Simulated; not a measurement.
# SeRb2Cl6, PBE: a self-consistent calculation at fixed positions

Program: an electronic-structure code (development build), plane waves with its own PAW datasets. The cell is strained, with displaced atoms. It was generated, and needn't be a real material.

## Input

Lengths are in Å, energies in eV and positions fractional. Keys for the starting density, mixing and convergence are left out.

```yaml
crystal:
  lattice:
    - [-0.191533, 5.080832, 4.998782]
    - [4.898929, -0.114516, 4.921765]
    - [4.752264, 4.85715, 0.03215]
  atoms:
    - { symbol: Se, position: [0.998245, 0.00701, 0.990241] }
    - { symbol: Rb, position: [0.249966, 0.248791, 0.262112] }
    - { symbol: Rb, position: [0.740469, 0.745784, 0.748452] }
    - { symbol: Cl, position: [0.752981, 0.238318, 0.236453] }
    - { symbol: Cl, position: [0.225188, 0.765547, 0.235656] }
    - { symbol: Cl, position: [0.236069, 0.759187, 0.768354] }
    - { symbol: Cl, position: [0.752029, 0.219958, 0.765576] }
    - { symbol: Cl, position: [0.249126, 0.229155, 0.753071] }
    - { symbol: Cl, position: [0.765969, 0.762914, 0.239878] }
kpoints:
  mp_grid: { grid: [3, 3, 3], shift: [0.0, 0.0, 0.5] }
magnetization:
  spin_polarized: false
scf:
  occupations: { method: fermi_dirac }
  lower_state_search: "off"
hamiltonian:
  pseudopotentials: { kind: paw }
  xc: pbe
basis:
  ecutwfc: 420
```

## Result

- Free energy: -18490.5730 eV per cell, -2054.5081 eV per atom (its zero depends on the PAW datasets)
- Energy extrapolated to zero smearing: -18490.5730 eV per cell
- Valence electrons: 76
- k-points at the start of the run: 14
- Spin: not polarised

Electrons near each atom are the smooth valence density's integral over a sphere (radii in Å: Se 1.40, Rb 1.40, Cl 1.28). The spheres may overlap, only waves up to 11 Å⁻¹ are summed, and the values aren't ionic charges.

| Atom | Electrons |
|---|---|
| Se 1 | 15.04 |
| Rb 2 | 7.45 |
| Rb 3 | 7.45 |
| Cl 4 | 6.22 |
| Cl 5 | 6.21 |
| Cl 6 | 6.23 |
| Cl 7 | 6.21 |
| Cl 8 | 6.22 |
| Cl 9 | 6.22 |

Long-wave Fourier components of the smooth valence density, as the integral over the cell of the density times exp(-iG·r), in electrons:

| h k l | d, Å | Re | Im |
|---|---|---|---|
| 1 0 0 | 5.918 | 15.8 | 0.22 |
| 0 1 0 | 5.798 | 17.5 | -0.48 |
| 1 1 1 | 5.623 | 18.0 | 0.49 |
| 0 0 1 | 5.576 | 15.9 | 0.82 |
| 1 0 1 | 5.017 | 11.5 | 0.21 |
| 1 1 0 | 4.943 | 11.4 | 0.93 |
| 0 1 1 | 4.913 | 11.4 | 1.48 |
| 1 -1 0 | 3.635 | 13.4 | -0.30 |
| 2 1 1 | 3.559 | 13.2 | 0.25 |
| 1 0 -1 | 3.499 | 13.0 | 0.85 |
| 0 1 -1 | 3.484 | 13.1 | -0.97 |
| 1 2 1 | 3.471 | 13.0 | 0.94 |
| 1 1 2 | 3.397 | 12.9 | 0.03 |
| 2 0 1 | 3.095 | 10.3 | 0.61 |

This state isn't known to be the ground state.
